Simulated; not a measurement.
# Ir4Y2Si4, PBE: a self-consistent calculation at fixed positions

Program: an electronic-structure code (development build), plane waves with its own PAW datasets. The cell is strained, with displaced atoms. It was generated, and needn't be a real material.

## Input

Lengths are in Å, energies in eV and positions fractional. Keys for the starting density, mixing and convergence are left out.

```yaml
crystal:
  lattice:
    - [4.160192, 0.00661, 0.003163]
    - [0.00661, 4.145977, 0.00953]
    - [0.007551, 0.02275, 9.926646]
  atoms:
    - { symbol: Ir, position: [0.77071, 0.257811, 0.002818] }
    - { symbol: Ir, position: [0.260253, 0.757525, 0.996574] }
    - { symbol: Ir, position: [0.25752, 0.250795, 0.625328] }
    - { symbol: Ir, position: [0.753613, 0.763795, 0.376336] }
    - { symbol: "Y", position: [0.263502, 0.253004, 0.257226] }
    - { symbol: "Y", position: [0.755793, 0.745394, 0.743588] }
    - { symbol: Si, position: [0.753062, 0.251258, 0.503884] }
    - { symbol: Si, position: [0.250157, 0.754382, 0.499613] }
    - { symbol: Si, position: [0.24944, 0.246696, 0.863877] }
    - { symbol: Si, position: [0.751635, 0.756149, 0.129805] }
kpoints:
  mp_grid: { grid: [4, 4, 2], shift: [0.0, 0.5, 0.0] }
magnetization:
  spin_polarized: true
  magnetic_field: 14.38
scf:
  occupations: { method: fermi_dirac, width: 0.0317 }
hamiltonian:
  pseudopotentials: { kind: paw }
  xc: pbe
basis:
  ecutwfc: 420
```

## Result

- Free energy: -57992.2468 eV per cell, -5799.2247 eV per atom (its zero depends on the PAW datasets)
- Energy extrapolated to zero smearing: -57992.2373 eV per cell
- Valence electrons: 106
- k-points at the start of the run: 16
- Spin: collinear, with every site's spin moment under 0.01 μB

Electrons near each atom are the smooth valence density's integral over a sphere (radii in Å: Ir 1.40, Y 1.40, Si 1.40). The spheres may overlap, only waves up to 11 Å⁻¹ are summed, and the values aren't ionic charges.

| Atom | Electrons |
|---|---|
| Ir 1 | 16.12 |
| Ir 2 | 16.12 |
| Ir 3 | 16.40 |
| Ir 4 | 16.35 |
| Y 5 | 8.82 |
| Y 6 | 8.84 |
| Si 7 | 3.88 |
| Si 8 | 3.88 |
| Si 9 | 3.93 |
| Si 10 | 3.92 |

Long-wave Fourier components of the smooth valence density, as its integral over the cell times exp(-iG·r), in electrons:

| h k l | d, Å | Re | Im |
|---|---|---|---|
| 0 0 1 | 9.927 | 6.14 | 0.36 |
| 0 0 2 | 4.963 | 16.3 | 0.05 |
| 1 0 0 | 4.160 | 0.24 | -0.05 |
| 0 1 0 | 4.146 | 0.85 | -0.05 |
| 1 0 1 | 3.839 | 8.02 | 0.07 |
| 1 0 -1 | 3.835 | -6.00 | -0.24 |
| 0 1 1 | 3.832 | 5.44 | -0.83 |
| 0 1 -1 | 3.819 | -6.79 | 0.89 |
| 0 0 3 | 3.309 | 33.6 | -0.19 |
| 1 0 2 | 3.191 | -15.8 | 0.83 |
| 0 1 2 | 3.189 | -18.3 | 1.32 |
| 1 0 -2 | 3.186 | 17.7 | -0.36 |
| 0 1 -2 | 3.175 | 18.8 | -0.68 |
| 1 1 0 | 2.941 | -10.3 | -0.74 |

This state isn't known to be the ground state.
